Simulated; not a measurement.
# Ni2TbAs2, PBE: a self-consistent calculation at fixed positions

Program: an electronic-structure code (development build), plane waves with its own PAW datasets. The cell is a known structure type with other elements put in, then strained and with its atoms displaced. It was generated, and needn't be a real material.

## Input

Lengths are in Å, energies in eV and positions fractional. Keys for the starting density, mixing and convergence are left out.

```yaml
crystal:
  lattice:
    - [0.038697, 4.002876, -0.066857]
    - [4.072532, 0.038697, -0.024847]
    - [2.085423, 2.100992, -4.83628]
  atoms:
    - { symbol: Ni, position: [0.713254, 0.238198, 0.527322] }
    - { symbol: Ni, position: [0.293018, 0.743113, 0.528553] }
    - { symbol: Tb, position: [0.012954, 0.026108, 0.985656] }
    - { symbol: As, position: [0.375726, 0.339014, 0.219683] }
    - { symbol: As, position: [0.651438, 0.663255, 0.741065] }
kpoints:
  mp_grid: { grid: [5, 5, 4], shift: [0.5, 0.5, 0.0] }
magnetization:
  spin_polarized: false
scf:
  occupations: { method: fermi_dirac }
  lower_state_search: "off"
hamiltonian:
  pseudopotentials: { kind: paw }
  xc: pbe
basis:
  ecutwfc: 420
```

## Result

- Free energy: -31333.3442 eV per cell, -6266.6688 eV per atom (its zero depends on the PAW datasets)
- Energy extrapolated to zero smearing: -31332.9257 eV per cell
- Valence electrons: 85
- k-points at the start of the run: 51
- Spin: not polarised

Electrons near each atom are the smooth valence density's integral over a sphere (radii in Å: Ni 1.38, Tb 1.40, As 1.40). The spheres may overlap, only waves up to 11 Å⁻¹ are summed, and the values aren't ionic charges.

| Atom | Electrons |
|---|---|
| Ni 1 | 18.02 |
| Ni 2 | 18.07 |
| Tb 3 | 16.97 |
| As 4 | 14.43 |
| As 5 | 14.83 |

Long-wave Fourier components of the smooth valence density, as its integral over the cell times exp(-iG·r), in electrons:

| h k l | d, Å | Re | Im |
|---|---|---|---|
| 0 0 1 | 4.788 | -14.7 | 7.18 |
| 0 1 1 | 3.763 | -7.14 | -3.28 |
| 1 0 1 | 3.736 | 2.63 | -2.03 |
| 0 1 0 | 3.731 | 1.86 | -2.13 |
| 1 0 0 | 3.649 | -8.62 | 0.28 |
| 1 1 1 | 2.881 | 3.72 | 2.33 |
| 1 -1 0 | 2.827 | 4.35 | 1.48 |
| 1 0 2 | 2.537 | 13.6 | 4.88 |
| 0 1 2 | 2.527 | 17.6 | 1.68 |
| 1 1 2 | 2.505 | 40.1 | -6.81 |
| 0 1 -1 | 2.498 | 23.5 | -4.46 |
| 1 0 -1 | 2.456 | 27.7 | -3.31 |
| 1 -1 1 | 2.451 | 31.1 | -4.38 |
| 1 1 0 | 2.434 | 27.4 | -0.93 |

This state isn't known to be the ground state.
